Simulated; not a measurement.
# Li4P4H8O8Ge, revPBE: a self-consistent calculation at fixed positions

Program: an electronic-structure code (development build), plane waves with its own PAW datasets. The cell is a crystal's, with a point defect. It was generated, and needn't be a real material.

## Input

Lengths are in Å, energies in eV and positions fractional. Keys for the starting density, mixing and convergence are left out.

```yaml
crystal:
  lattice:
    - [2.54061, 2.591482, 6.696043]
    - [4.697098, -2.780461, 0.006994]
    - [2.072392, 5.601752, -6.913205]
  atoms:
    - { symbol: Li, position: [0.121136, 0.855443, 0.125637] }
    - { symbol: Li, position: [0.606727, 0.376309, 0.623758] }
    - { symbol: Li, position: [0.382319, 0.596028, 0.38089] }
    - { symbol: Li, position: [0.865421, 0.10437, 0.863907] }
    - { symbol: P, position: [0.029182, 0.578464, 0.772977] }
    - { symbol: P, position: [0.534049, 0.04648, 0.271766] }
    - { symbol: P, position: [0.496275, 0.928748, 0.731102] }
    - { symbol: P, position: [0.960919, 0.434205, 0.234607] }
    - { symbol: H, position: [0.046218, 0.617237, 0.615938] }
    - { symbol: H, position: [0.545821, 0.168615, 0.143227] }
    - { symbol: H, position: [0.274443, 0.033111, 0.696492] }
    - { symbol: H, position: [0.759011, 0.519054, 0.196256] }
    - { symbol: H, position: [0.455843, 0.853018, 0.864011] }
    - { symbol: H, position: [0.950304, 0.348871, 0.369077] }
    - { symbol: H, position: [0.217305, 0.463734, 0.812223] }
    - { symbol: H, position: [0.728201, 0.963068, 0.311281] }
    - { symbol: O, position: [0.014875, 0.800312, 0.879707] }
    - { symbol: O, position: [0.541544, 0.307519, 0.363998] }
    - { symbol: O, position: [0.471146, 0.707244, 0.606867] }
    - { symbol: O, position: [0.976683, 0.219843, 0.121296] }
    - { symbol: O, position: [0.416429, 0.875045, 0.24469] }
    - { symbol: O, position: [0.892575, 0.370611, 0.757693] }
    - { symbol: O, position: [0.109634, 0.586979, 0.270633] }
    - { symbol: O, position: [0.57522, 0.102826, 0.753948] }
    - { symbol: Ge, position: [0.219402, 0.350839, 0.034833] }
kpoints:
  mp_grid: { grid: [3, 4, 2], shift: [0.0, 0.0, 0.0] }
magnetization:
  spin_polarized: false
scf:
  occupations: { method: fermi_dirac }
  lower_state_search: "off"
hamiltonian:
  pseudopotentials: { kind: paw }
  xc: revpbe
total_charge: 1
basis:
  ecutwfc: 420
```

## Result

- Free energy: -12828.4465 eV per cell, -513.1379 eV per atom (its zero depends on the PAW datasets)
- Energy extrapolated to zero smearing: -12828.3757 eV per cell
- Valence electrons: 101
- k-points at the start of the run: 14
- Spin: not polarised

Electrons near each atom are the smooth valence density's integral over a sphere (radii in Å: Li 1.40, P 1.39, H 0.66, O 0.95, Ge 1.40). The spheres may overlap, only waves up to 11 Å⁻¹ are summed, and the values aren't ionic charges.

| Atom | Electrons |
|---|---|
| Li 1 | 2.90 |
| Li 2 | 3.01 |
| Li 3 | 3.46 |
| Li 4 | 3.38 |
| P 5 | 7.52 |
| P 6 | 8.81 |
| P 7 | 9.80 |
| P 8 | 8.57 |
| H 9 | 0.67 |
| H 10 | 0.76 |
| H 11 | 0.69 |
| H 12 | 0.73 |
| H 13 | 0.73 |
| H 14 | 0.79 |
| H 15 | 0.76 |
| H 16 | 0.77 |
| O 17 | 5.92 |
| O 18 | 5.83 |
| O 19 | 5.88 |
| O 20 | 5.91 |
| O 21 | 6.14 |
| O 22 | 5.80 |
| O 23 | 6.04 |
| O 24 | 6.42 |
| Ge 25 | 12.39 |

Long-wave Fourier components of the smooth valence density, as its integral over the cell times exp(-iG·r), in electrons:

| h k l | d, Å | Re | Im |
|---|---|---|---|
| 0 0 1 | 8.419 | 12.2 | -3.48 |
| 1 0 0 | 7.021 | 0.88 | -11.1 |
| 1 0 -1 | 6.774 | 33.7 | -11.4 |
| 0 1 0 | 5.404 | -8.15 | -9.72 |
| 0 1 -1 | 4.725 | 6.32 | -14.4 |
| 1 0 1 | 4.613 | 10.7 | -10.4 |
| 1 1 -1 | 4.543 | -11.4 | 3.17 |
| 1 1 0 | 4.449 | -9.83 | 4.54 |
| 1 0 -2 | 4.406 | 9.23 | -12.3 |
| 0 1 1 | 4.389 | -2.18 | -5.23 |
| 0 0 2 | 4.210 | -23.2 | -2.40 |
| 1 -1 0 | 4.133 | -22.9 | 10.6 |
| 1 -1 -1 | 3.965 | 3.58 | 7.65 |
| 2 0 -1 | 3.779 | -6.69 | -5.32 |

This state isn't known to be the ground state.
